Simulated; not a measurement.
# Sc2Pr2Si2, RPBE: a self-consistent calculation at fixed positions

Program: an electronic-structure code (development build), plane waves with its own PAW datasets. The cell is a known structure type with other elements put in, at an estimated volume. It was generated, and needn't be a real material.

## Input

Lengths are in Å, energies in eV and positions fractional. Keys for the starting density, mixing and convergence are left out.

```yaml
crystal:
  lattice:
    - [0.0, 4.27199728, 0.0]
    - [4.27199728, 0.0, 0.0]
    - [2.13599864, 2.13599864, -7.84774453]
  atoms:
    - { symbol: Sc, position: [0.5, 0.0, 0.0] }
    - { symbol: Sc, position: [0.0, 0.5, 0.0] }
    - { symbol: Pr, position: [0.326, 0.326, 0.348] }
    - { symbol: Pr, position: [0.674, 0.674, 0.652] }
    - { symbol: Si, position: [0.124, 0.124, 0.752] }
    - { symbol: Si, position: [0.876, 0.876, 0.248] }
kpoints:
  mp_grid: { grid: [5, 5, 3], shift: [0.0, 0.0, 0.0] }
magnetization:
  spin_polarized: false
scf:
  occupations: { method: fermi_dirac }
  lower_state_search: "off"
hamiltonian:
  pseudopotentials: { kind: paw }
  xc: rpbe
basis:
  ecutwfc: 420
```

## Result

- Free energy: -19449.5548 eV per cell, -3241.5925 eV per atom (its zero depends on the PAW datasets)
- Energy extrapolated to zero smearing: -19449.0441 eV per cell
- Valence electrons: 56
- k-points at the start of the run: 24
- Spin: not polarised

Electrons near each atom are the smooth valence density's integral over a sphere (radii in Å: Sc 1.40, Pr 1.40, Si 1.40). The spheres may overlap, only waves up to 11 Å⁻¹ are summed, and the values aren't ionic charges.

| Atom | Electrons |
|---|---|
| Sc 1 | 9.59 |
| Sc 2 | 9.59 |
| Pr 3 | 10.41 |
| Pr 4 | 10.41 |
| Si 5 | 3.33 |
| Si 6 | 3.33 |

Long-wave Fourier components of the smooth valence density, as its integral over the cell times exp(-iG·r), in electrons:

| h k l | d, Å | Re | Im |
|---|---|---|---|
| 0 0 1 | 7.848 | 7.00 | 0.00 |
| 0 1 0 | 4.122 | -4.36 | 0.00 |
| 0 1 1 | 4.122 | -4.36 | 0.00 |
| 1 0 0 | 4.122 | -4.36 | 0.00 |
| 1 0 1 | 4.122 | -4.36 | 0.00 |
| 0 0 2 | 3.924 | 6.19 | 0.00 |
| 0 1 2 | 3.309 | 10.5 | 0.00 |
| 0 1 -1 | 3.309 | 10.5 | 0.00 |
| 1 0 2 | 3.309 | 10.5 | 0.00 |
| 1 0 -1 | 3.309 | 10.5 | 0.00 |
| 1 1 1 | 3.021 | 0.84 | 0.00 |
| 1 -1 0 | 3.021 | 0.84 | 0.00 |
| 1 1 0 | 2.819 | -17.7 | 0.00 |
| 1 1 2 | 2.819 | -17.7 | 0.00 |

This state isn't known to be the ground state.
